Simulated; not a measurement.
# As2Cu6Ca8, a composed functional: a self-consistent calculation at fixed positions

Program: an electronic-structure code (development build), plane waves with its own PAW datasets. The cell is a known structure type with other elements put in, at an estimated volume. It was generated, and needn't be a real material.

## Input

Lengths are in Å, energies in eV and positions fractional. Keys for the starting density, mixing and convergence are left out.

```yaml
crystal:
  lattice:
    - [7.849899, 0.0, 0.0]
    - [0.0, 6.819725, 0.0]
    - [0.0, 0.0, 6.519479]
  atoms:
    - { symbol: As, position: [0.0, 0.1726, 0.0014] }
    - { symbol: As, position: [0.5, 0.8274, 0.5014] }
    - { symbol: Cu, position: [0.0, 0.8467, 0.5016] }
    - { symbol: Cu, position: [0.5, 0.1533, 0.0016] }
    - { symbol: Cu, position: [0.7523, 0.6745, 0.0097] }
    - { symbol: Cu, position: [0.7477, 0.3255, 0.5097] }
    - { symbol: Cu, position: [0.2477, 0.6745, 0.0097] }
    - { symbol: Cu, position: [0.2523, 0.3255, 0.5097] }
    - { symbol: Ca, position: [0.0, 0.1777, 0.3589] }
    - { symbol: Ca, position: [0.5, 0.8223, 0.8589] }
    - { symbol: Ca, position: [0.0, 0.8517, 0.8763] }
    - { symbol: Ca, position: [0.5, 0.1483, 0.3763] }
    - { symbol: Ca, position: [0.7436, 0.6648, 0.3811] }
    - { symbol: Ca, position: [0.7564, 0.3352, 0.8811] }
    - { symbol: Ca, position: [0.2564, 0.6648, 0.3811] }
    - { symbol: Ca, position: [0.2436, 0.3352, 0.8811] }
kpoints:
  mp_grid: { grid: [3, 3, 3], shift: [0.0, 0.5, 0.0] }
magnetization:
  spin_polarized: false
scf:
  occupations: { method: fermi_dirac, width: 0.1239 }
  lower_state_search: "off"
hamiltonian:
  pseudopotentials: { kind: paw }
  xc:
    exchange: { pbe: { weight: 1.0, kappa: 0.799, mu: 0.2151 } }
    correlation: pbesol
basis:
  ecutwfc: 420
```

## Result

- Free energy: -64029.1103 eV per cell, -4001.8194 eV per atom (its zero depends on the PAW datasets)
- Energy extrapolated to zero smearing: -64028.9021 eV per cell
- Valence electrons: 224
- k-points at the start of the run: 8
- Spin: not polarised

Electrons near each atom are the smooth valence density's integral over a sphere (radii in Å: As 1.40, Cu 1.40, Ca 1.40). The spheres may overlap, only waves up to 11 Å⁻¹ are summed, and the values aren't ionic charges.

| Atom | Electrons |
|---|---|
| As 1 | 14.70 |
| As 2 | 14.70 |
| Cu 3 | 18.61 |
| Cu 4 | 18.61 |
| Cu 5 | 18.63 |
| Cu 6 | 18.63 |
| Cu 7 | 18.63 |
| Cu 8 | 18.63 |
| Ca 9 | 8.96 |
| Ca 10 | 8.96 |
| Ca 11 | 8.95 |
| Ca 12 | 8.95 |
| Ca 13 | 8.92 |
| Ca 14 | 8.92 |
| Ca 15 | 8.92 |
| Ca 16 | 8.92 |

Long-wave Fourier components of the smooth valence density, as its integral over the cell times exp(-iG·r), in electrons:

| h k l | d, Å | Re | Im |
|---|---|---|---|
| 0 1 0 | 6.820 | 0.91 | 0.00 |
| 1 1 0 | 5.148 | 0.00 | 3.43 |
| 1 -1 0 | 5.148 | 0.00 | -3.43 |
| 1 0 1 | 5.015 | -5.15 | -0.21 |
| 1 0 -1 | 5.015 | -5.15 | 0.21 |
| 0 1 1 | 4.713 | 1.80 | 7.93 |
| 0 1 -1 | 4.713 | -1.80 | 7.93 |
| 1 1 1 | 4.040 | -6.10 | 0.76 |
| 1 1 -1 | 4.040 | -6.10 | -0.76 |
| 1 -1 1 | 4.040 | -6.10 | 0.76 |
| 1 -1 -1 | 4.040 | -6.10 | -0.76 |
| 2 0 0 | 3.925 | -8.29 | 0.00 |
| 0 2 0 | 3.410 | -82.2 | 0.00 |
| 2 1 0 | 3.402 | 81.5 | 0.00 |

This state isn't known to be the ground state.
